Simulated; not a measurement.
# In2O6As2, PBE: a self-consistent calculation at fixed positions

Program: an electronic-structure code (development build), plane waves with its own PAW datasets. The cell is a known structure type with other elements put in, at an estimated volume. It was generated, and needn't be a real material.

## Input

Lengths are in Å, energies in eV and positions fractional. Keys for the starting density, mixing and convergence are left out.

```yaml
crystal:
  lattice:
    - [2.591155, 4.488007, 0.0]
    - [-2.591155, 4.488007, 0.0]
    - [-2.591155, 1.495999, 5.530864]
  atoms:
    - { symbol: In, position: [0.0, 0.0, 0.0] }
    - { symbol: In, position: [0.5, 0.0, 0.5] }
    - { symbol: O, position: [0.9638, 0.7862, 0.75] }
    - { symbol: O, position: [0.25, 0.2138, 0.75] }
    - { symbol: O, position: [0.5362, 0.5, 0.75] }
    - { symbol: O, position: [0.0362, 0.2138, 0.25] }
    - { symbol: O, position: [0.75, 0.7862, 0.25] }
    - { symbol: O, position: [0.4638, 0.5, 0.25] }
    - { symbol: As, position: [0.25, 0.5, 0.75] }
    - { symbol: As, position: [0.75, 0.5, 0.25] }
kpoints:
  mp_grid: { grid: [4, 5, 3], shift: [0.5, 0.0, 0.0] }
magnetization:
  spin_polarized: false
scf:
  occupations: { method: methfessel_paxton, width: 0.041 }
  lower_state_search: "off"
hamiltonian:
  pseudopotentials: { kind: paw }
  xc: pbe
basis:
  ecutwfc: 420
```

## Result

- Free energy: -24295.7391 eV per cell, -2429.5739 eV per atom (its zero depends on the PAW datasets)
- Energy extrapolated to zero smearing: -24295.7392 eV per cell
- Valence electrons: 92
- k-points at the start of the run: 30
- Spin: not polarised

Electrons near each atom are the smooth valence density's integral over a sphere (radii in Å: In 1.40, O 0.95, As 1.40). The spheres may overlap, only waves up to 11 Å⁻¹ are summed, and the values aren't ionic charges.

| Atom | Electrons |
|---|---|
| In 1 | 11.58 |
| In 2 | 11.59 |
| O 3 | 6.08 |
| O 4 | 6.08 |
| O 5 | 6.08 |
| O 6 | 6.08 |
| O 7 | 6.08 |
| O 8 | 6.08 |
| As 9 | 18.93 |
| As 10 | 18.93 |

Long-wave Fourier components of the smooth valence density, as its integral over the cell times exp(-iG·r), in electrons:

| h k l | d, Å | Re | Im |
|---|---|---|---|
| 1 0 -1 | 3.947 | -9.87 | 0.00 |
| 1 1 1 | 3.947 | -9.87 | 0.00 |
| 0 1 0 | 3.947 | -9.87 | 0.00 |
| 1 0 1 | 3.046 | 40.3 | 0.00 |
| 0 1 2 | 3.046 | 40.3 | 0.00 |
| 1 1 -1 | 3.046 | 40.3 | 0.00 |
| 0 0 2 | 2.765 | -30.2 | 0.00 |
| 1 -1 -1 | 2.591 | 20.1 | 0.00 |
| 2 1 0 | 2.591 | 20.1 | 0.00 |
| 1 2 1 | 2.591 | 20.1 | 0.00 |
| 1 -1 0 | 2.346 | 17.7 | 0.00 |
| 1 -1 -2 | 2.346 | -17.7 | 0.00 |
| 2 1 1 | 2.346 | -17.7 | 0.00 |
| 2 1 -1 | 2.346 | 17.7 | 0.00 |

This state isn't known to be the ground state.
